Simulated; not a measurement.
# Li2Cr2S4, r2SCAN +U: a self-consistent calculation at fixed positions

Program: an electronic-structure code (development build), plane waves with its own PAW datasets. The cell is a known structure type with other elements put in, at an estimated volume. It was generated, and needn't be a real material.

## Input

Lengths are in Å, energies in eV and positions fractional. Keys for the starting density, mixing and convergence are left out.

```yaml
crystal:
  lattice:
    - [0.0, 5.86162136, 0.0]
    - [-1.6921077, 0.97693689, 6.16460857]
    - [1.6921077, 0.97693689, 6.16460857]
  atoms:
    - { symbol: Li, position: [0.25, 0.25, 0.25] }
    - { symbol: Li, position: [0.75, 0.75, 0.75] }
    - { symbol: Cr, position: [0.0, 0.0, 0.0], spin: 3.0 }
    - { symbol: Cr, position: [0.5, 0.5, 0.5], spin: 3.0 }
    - { symbol: S, position: [0.3672, 0.8984, 0.8984] }
    - { symbol: S, position: [0.8672, 0.3984, 0.3984] }
    - { symbol: S, position: [0.1328, 0.6016, 0.6016] }
    - { symbol: S, position: [0.6328, 0.1016, 0.1016] }
kpoints:
  mp_grid: { grid: [3, 6, 6], shift: [0.5, 0.0, 0.0] }
magnetization:
  spin_polarized: true
scf:
  occupations: { method: fermi_dirac }
hamiltonian:
  pseudopotentials: { kind: paw }
  xc: r2scan
  hubbard:
    projectors: all-electron-ortho-atomic
    sites: [{ species: Cr, l: d, u_eff: 1.6 }]
basis:
  ecutwfc: 500
```

## Result

- Free energy: -10806.6644 eV per cell, -1350.8330 eV per atom (its zero depends on the PAW datasets)
- Energy extrapolated to zero smearing: -10806.6644 eV per cell
- Valence electrons: 58
- k-points at the start of the run: 34
- Spin: collinear
- Total spin moment of the cell: about 6.0 μB

Electrons near each atom are the smooth valence density's integral over a sphere (radii in Å: Li 1.40, Cr 1.40, S 1.32). The spheres may overlap, only waves up to 11 Å⁻¹ are summed, and the values aren't ionic charges. The spin moments are the program's own, from other spheres that don't overlap.

| Atom | Electrons | Spin moment, μB |
|---|---|---|
| Li 1 | 2.57 | 0.00 |
| Li 2 | 2.57 | 0.00 |
| Cr 3 | 13.76 | 2.72 |
| Cr 4 | 13.76 | 2.72 |
| S 5 | 5.62 | -0.04 |
| S 6 | 5.62 | -0.04 |
| S 7 | 5.62 | -0.04 |
| S 8 | 5.62 | -0.04 |

Long-wave Fourier components of the smooth valence density, as the integral over the cell of the density times exp(-iG·r), in electrons:

| h k l | d, Å | Re | Im |
|---|---|---|---|
| 0 1 1 | 6.165 | 25.7 | 0.00 |
| 0 2 2 | 3.082 | 13.4 | 0.00 |
| 1 0 1 | 2.895 | 13.8 | 0.00 |
| 1 1 0 | 2.895 | 13.8 | 0.00 |
| 2 0 0 | 2.895 | 13.8 | 0.00 |
| 1 0 -1 | 2.794 | 12.1 | 0.00 |
| 1 -1 0 | 2.794 | 12.1 | 0.00 |
| 2 1 1 | 2.794 | 12.1 | 0.00 |
| 1 1 2 | 2.475 | 26.1 | 0.00 |
| 1 2 1 | 2.475 | 26.1 | 0.00 |
| 2 -1 -1 | 2.475 | 26.1 | 0.00 |
| 1 -2 -1 | 2.297 | 9.32 | 0.00 |
| 1 -1 -2 | 2.297 | 9.32 | 0.00 |
| 2 2 2 | 2.297 | 9.33 | 0.00 |

This state isn't known to be the ground state.
